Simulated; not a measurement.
# Sr2CdHBr2, a composed functional: a self-consistent calculation at fixed positions

Program: an electronic-structure code (development build), plane waves with its own PAW datasets. The cell is a crystal's, with a point defect. It was generated, and needn't be a real material.

## Input

Lengths are in Å, energies in eV and positions fractional. Keys for the starting density, mixing and convergence are left out.

```yaml
crystal:
  lattice:
    - [4.476936, 0.00937, -0.029262]
    - [0.00937, 4.43276, -0.010471]
    - [-0.050146, -0.017944, 7.372925]
  atoms:
    - { symbol: Sr, position: [0.012302, 0.502769, 0.149627] }
    - { symbol: Sr, position: [0.503558, 0.99751, 0.835519] }
    - { symbol: Cd, position: [0.00548, 0.005691, 0.990324] }
    - { symbol: H, position: [0.487286, 0.497515, 0.00946] }
    - { symbol: Br, position: [0.006795, 0.503699, 0.675669] }
    - { symbol: Br, position: [0.51328, 0.002102, 0.31143] }
kpoints:
  mp_grid: { grid: [4, 4, 3], shift: [0.5, 0.5, 0.5] }
magnetization:
  spin_polarized: false
scf:
  occupations: { method: fermi_dirac, width: 0.0338 }
  lower_state_search: "off"
hamiltonian:
  pseudopotentials: { kind: paw }
  xc: { exchange: r2scan, correlation: pbe }
basis:
  ecutwfc: 500
```

## Result

- Free energy: -20979.3725 eV per cell, -3496.5621 eV per atom (its zero depends on the PAW datasets)
- Energy extrapolated to zero smearing: -20979.3606 eV per cell
- Valence electrons: 55
- k-points at the start of the run: 24
- Spin: not polarised

Electrons near each atom are the smooth valence density's integral over a sphere (radii in Å: Sr 1.40, Cd 1.40, H 0.66, Br 1.40). The spheres may overlap, only waves up to 11 Å⁻¹ are summed, and the values aren't ionic charges.

| Atom | Electrons |
|---|---|
| Sr 1 | 8.30 |
| Sr 2 | 8.29 |
| Cd 3 | 19.32 |
| H 4 | 0.66 |
| Br 5 | 6.12 |
| Br 6 | 6.12 |

Long-wave Fourier components of the smooth valence density, as its integral over the cell times exp(-iG·r), in electrons:

| h k l | d, Å | Re | Im |
|---|---|---|---|
| 0 0 1 | 7.372 | 23.8 | 1.28 |
| 1 0 0 | 4.477 | 15.5 | -0.82 |
| 0 1 0 | 4.433 | 15.5 | -0.34 |
| 1 0 -1 | 3.849 | 14.7 | 0.39 |
| 0 1 -1 | 3.807 | 14.4 | -3.74 |
| 1 0 1 | 3.804 | 14.7 | -2.12 |
| 0 1 1 | 3.791 | 14.2 | 2.78 |
| 0 0 2 | 3.686 | 6.49 | 0.90 |
| 1 1 0 | 3.156 | -1.25 | 0.11 |
| 1 -1 0 | 3.143 | -1.19 | 0.83 |
| 1 1 -1 | 2.915 | 10.8 | -1.35 |
| 1 -1 -1 | 2.898 | 11.0 | -0.38 |
| 1 1 1 | 2.888 | 11.6 | -0.16 |
| 1 -1 1 | 2.885 | 11.4 | 0.82 |

This state isn't known to be the ground state.
